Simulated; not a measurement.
# In4Au8Pr4, PBE: a self-consistent calculation at fixed positions

Program: an electronic-structure code (development build), plane waves with its own PAW datasets. The cell is strained, with displaced atoms. It was generated, and needn't be a real material.

## Input

Lengths are in Å, energies in eV and positions fractional. Keys for the starting density, mixing and convergence are left out.

```yaml
crystal:
  lattice:
    - [-6.913084, -0.004293, -0.098954]
    - [0.098954, 0.169824, 7.032351]
    - [3.510312, 6.819949, 3.735477]
  atoms:
    - { symbol: In, position: [0.999143, 0.995454, 0.011909] }
    - { symbol: In, position: [0.500064, 0.492857, 0.995189] }
    - { symbol: In, position: [0.765946, 0.755336, 0.504363] }
    - { symbol: In, position: [0.243815, 0.266925, 0.489677] }
    - { symbol: Au, position: [0.861374, 0.129358, 0.246529] }
    - { symbol: Au, position: [0.386673, 0.630226, 0.235537] }
    - { symbol: Au, position: [0.647225, 0.892316, 0.74566] }
    - { symbol: Au, position: [0.105163, 0.402514, 0.734163] }
    - { symbol: Au, position: [0.649526, 0.376202, 0.761243] }
    - { symbol: Au, position: [0.119652, 0.892775, 0.762174] }
    - { symbol: Au, position: [0.882732, 0.63768, 0.258051] }
    - { symbol: Au, position: [0.359862, 0.129169, 0.232836] }
    - { symbol: Pr, position: [0.76626, 0.227056, 0.506581] }
    - { symbol: Pr, position: [0.258464, 0.73996, 0.511963] }
    - { symbol: Pr, position: [0.978022, 0.509698, 0.988551] }
    - { symbol: Pr, position: [0.474366, 0.012048, 0.971819] }
kpoints:
  mp_grid: { grid: [3, 3, 3], shift: [0.0, 0.0, 0.5] }
magnetization:
  spin_polarized: false
scf:
  occupations: { method: fermi_dirac }
  lower_state_search: "off"
hamiltonian:
  pseudopotentials: { kind: paw }
  xc: pbe
basis:
  ecutwfc: 420
```

## Result

- Free energy: -155330.8173 eV per cell, -9708.1761 eV per atom (its zero depends on the PAW datasets)
- Energy extrapolated to zero smearing: -155330.0216 eV per cell
- Valence electrons: 256
- k-points at the start of the run: 14
- Spin: not polarised

Electrons near each atom are the smooth valence density's integral over a sphere (radii in Å: In 1.40, Au 1.40, Pr 1.40). The spheres may overlap, only waves up to 11 Å⁻¹ are summed, and the values aren't ionic charges.

| Atom | Electrons |
|---|---|
| In 1 | 11.56 |
| In 2 | 11.53 |
| In 3 | 11.57 |
| In 4 | 11.50 |
| Au 5 | 17.96 |
| Au 6 | 17.91 |
| Au 7 | 18.02 |
| Au 8 | 18.01 |
| Au 9 | 17.99 |
| Au 10 | 18.05 |
| Au 11 | 17.95 |
| Au 12 | 17.92 |
| Pr 13 | 10.63 |
| Pr 14 | 10.53 |
| Pr 15 | 10.60 |
| Pr 16 | 10.58 |

Long-wave Fourier components of the smooth valence density, as its integral over the cell times exp(-iG·r), in electrons:

| h k l | d, Å | Re | Im |
|---|---|---|---|
| 0 0 1 | 6.727 | 3.09 | 2.98 |
| 0 1 1 | 6.356 | 1.80 | -1.08 |
| 1 0 -1 | 6.148 | -0.01 | -5.30 |
| 1 0 0 | 6.147 | 7.44 | 5.15 |
| 0 1 0 | 6.104 | 1.26 | 0.01 |
| 1 -1 -1 | 4.997 | 0.12 | -2.67 |
| 1 1 0 | 4.858 | 0.44 | 2.89 |
| 1 -1 -2 | 4.081 | -0.82 | 1.45 |
| 1 1 1 | 4.003 | 10.3 | -4.53 |
| 1 -1 0 | 3.946 | 4.06 | -0.78 |
| 1 1 -1 | 3.876 | 11.4 | -2.56 |
| 0 1 2 | 3.867 | -2.25 | -0.76 |
| 1 0 -2 | 3.762 | 1.65 | -4.66 |
| 1 0 1 | 3.762 | -8.92 | 1.15 |

This state isn't known to be the ground state.
